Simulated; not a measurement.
# Ta2O5, PBE: a self-consistent calculation at fixed positions

Program: an electronic-structure code (development build), plane waves with its own PAW datasets. The cell is strained, with displaced atoms. It was generated, and needn't be a real material.

## Input

Lengths are in Å, energies in eV and positions fractional. Keys for the starting density, mixing and convergence are left out.

```yaml
crystal:
  lattice:
    - [2.64569138, 2.38002148, 0.02331441]
    - [2.59105263, -2.3192655, 0.04198726]
    - [1.76276615, 0.0433537, -5.68063007]
  atoms:
    - { symbol: Ta, position: [0.22032101, 0.20506283, 0.73105991] }
    - { symbol: Ta, position: [0.78273262, 0.77764195, 0.27446041] }
    - { symbol: O, position: [0.3474942, 0.02224746, 0.06381051] }
    - { symbol: O, position: [0.96838864, 0.65414495, 0.93141816] }
    - { symbol: O, position: [0.76294591, 0.40215566, 0.67853088] }
    - { symbol: O, position: [0.58649229, 0.22461137, 0.32453955] }
    - { symbol: O, position: [0.20143755, 0.79541802, 0.50085355] }
kpoints:
  mp_grid: { grid: [5, 5, 3], shift: [0.0, 0.0, 0.0] }
magnetization:
  spin_polarized: false
scf:
  occupations: { method: methfessel_paxton, width: 0.0453 }
  lower_state_search: "off"
hamiltonian:
  pseudopotentials: { kind: paw }
  xc: pbe
basis:
  ecutwfc: 420
```

## Result

- Free energy: -22702.8407 eV per cell, -3243.2630 eV per atom (its zero depends on the PAW datasets)
- Energy extrapolated to zero smearing: -22702.8407 eV per cell
- Valence electrons: 56
- k-points at the start of the run: 38
- Spin: not polarised

Electrons near each atom are the smooth valence density's integral over a sphere (radii in Å: Ta 1.40, O 0.95). The spheres may overlap, only waves up to 11 Å⁻¹ are summed, and the values aren't ionic charges.

| Atom | Electrons |
|---|---|
| Ta 1 | 11.79 |
| Ta 2 | 11.96 |
| O 3 | 5.71 |
| O 4 | 5.73 |
| O 5 | 5.93 |
| O 6 | 6.02 |
| O 7 | 5.79 |

Long-wave Fourier components of the smooth valence density, as its integral over the cell times exp(-iG·r), in electrons:

| h k l | d, Å | Re | Im |
|---|---|---|---|
| 0 0 1 | 5.702 | -2.96 | 0.29 |
| 1 0 0 | 3.465 | 2.55 | -0.33 |
| 0 1 0 | 3.397 | 3.51 | 0.59 |
| 1 0 1 | 3.269 | 11.2 | 5.24 |
| 0 1 1 | 3.191 | 11.0 | -4.87 |
| 0 0 2 | 2.851 | -6.66 | 0.63 |
| 1 0 -1 | 2.726 | -6.26 | -7.62 |
| 0 1 -1 | 2.705 | -6.47 | 7.08 |
| 1 1 1 | 2.584 | -1.05 | 0.13 |
| 1 1 0 | 2.510 | -7.32 | -0.20 |
| 1 0 2 | 2.459 | -2.27 | -7.46 |
| 0 1 2 | 2.417 | -2.36 | 7.60 |
| 1 -1 0 | 2.349 | -1.70 | -15.0 |
| 1 1 2 | 2.223 | -3.80 | -0.68 |

This state isn't known to be the ground state.
